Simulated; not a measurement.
# Ge4Hf4, PBEsol with spin-orbit coupling: a self-consistent calculation at fixed positions

Program: an electronic-structure code (development build), plane waves with its own PAW datasets. The cell is a known structure type with other elements put in, at an estimated volume. It was generated, and needn't be a real material.

## Input

Lengths are in Å, energies in eV and positions fractional. Keys for the starting density, mixing and convergence are left out.

```yaml
crystal:
  lattice:
    - [5.235196, 0.0, 0.0]
    - [0.0, 5.235196, 0.0]
    - [0.0, 0.0, 5.235196]
  atoms:
    - { symbol: Ge, position: [0.845, 0.845, 0.845] }
    - { symbol: Ge, position: [0.655, 0.155, 0.345] }
    - { symbol: Ge, position: [0.345, 0.655, 0.155] }
    - { symbol: Ge, position: [0.155, 0.345, 0.655] }
    - { symbol: Hf, position: [0.155, 0.155, 0.155] }
    - { symbol: Hf, position: [0.345, 0.845, 0.655] }
    - { symbol: Hf, position: [0.655, 0.345, 0.845] }
    - { symbol: Hf, position: [0.845, 0.655, 0.345] }
kpoints:
  mp_grid: { grid: [4, 4, 4], shift: [0.0, 0.0, 0.0] }
magnetization:
  noncollinear: true
  spin_orbit: true
scf:
  occupations: { method: fermi_dirac }
hamiltonian:
  pseudopotentials: { kind: paw_fr }
  xc: pbesol
basis:
  ecutwfc: 420
```

## Result

- Free energy: -79483.5207 eV per cell, -9935.4401 eV per atom (its zero depends on the PAW datasets)
- Energy extrapolated to zero smearing: -79483.4275 eV per cell
- Valence electrons: 160
- k-points at the start of the run: 11
- Spin: spinor wavefunctions, with every site's spin moment under 0.01 μB

Electrons near each atom are the smooth valence density's integral over a sphere (radii in Å: Ge 1.40, Hf 1.40). The spheres may overlap, only waves up to 11 Å⁻¹ are summed, and the values aren't ionic charges.

| Atom | Electrons |
|---|---|
| Ge 1 | 13.20 |
| Ge 2 | 13.20 |
| Ge 3 | 13.20 |
| Ge 4 | 13.20 |
| Hf 5 | 24.07 |
| Hf 6 | 24.07 |
| Hf 7 | 24.07 |
| Hf 8 | 24.07 |

Long-wave Fourier components of the smooth valence density, as the integral over the cell of the density times exp(-iG·r), in electrons:

| h k l | d, Å | Re | Im |
|---|---|---|---|
| 0 1 1 | 3.702 | 0.00 | -16.5 |
| 0 1 -1 | 3.702 | 0.00 | -16.5 |
| 1 0 1 | 3.702 | 0.00 | -16.5 |
| 1 0 -1 | 3.702 | 0.00 | 16.5 |
| 1 1 0 | 3.702 | 0.00 | -16.5 |
| 1 -1 0 | 3.702 | 0.00 | -16.5 |
| 1 1 1 | 3.022 | 19.3 | 17.4 |
| 1 1 -1 | 3.022 | 19.3 | -17.4 |
| 1 -1 1 | 3.022 | 19.3 | -17.4 |
| 1 -1 -1 | 3.022 | 19.3 | 17.4 |
| 0 0 2 | 2.618 | -36.2 | 0.00 |
| 0 2 0 | 2.618 | -36.2 | 0.00 |
| 2 0 0 | 2.618 | -36.2 | 0.00 |
| 0 1 2 | 2.341 | 0.00 | -12.6 |

This state isn't known to be the ground state.
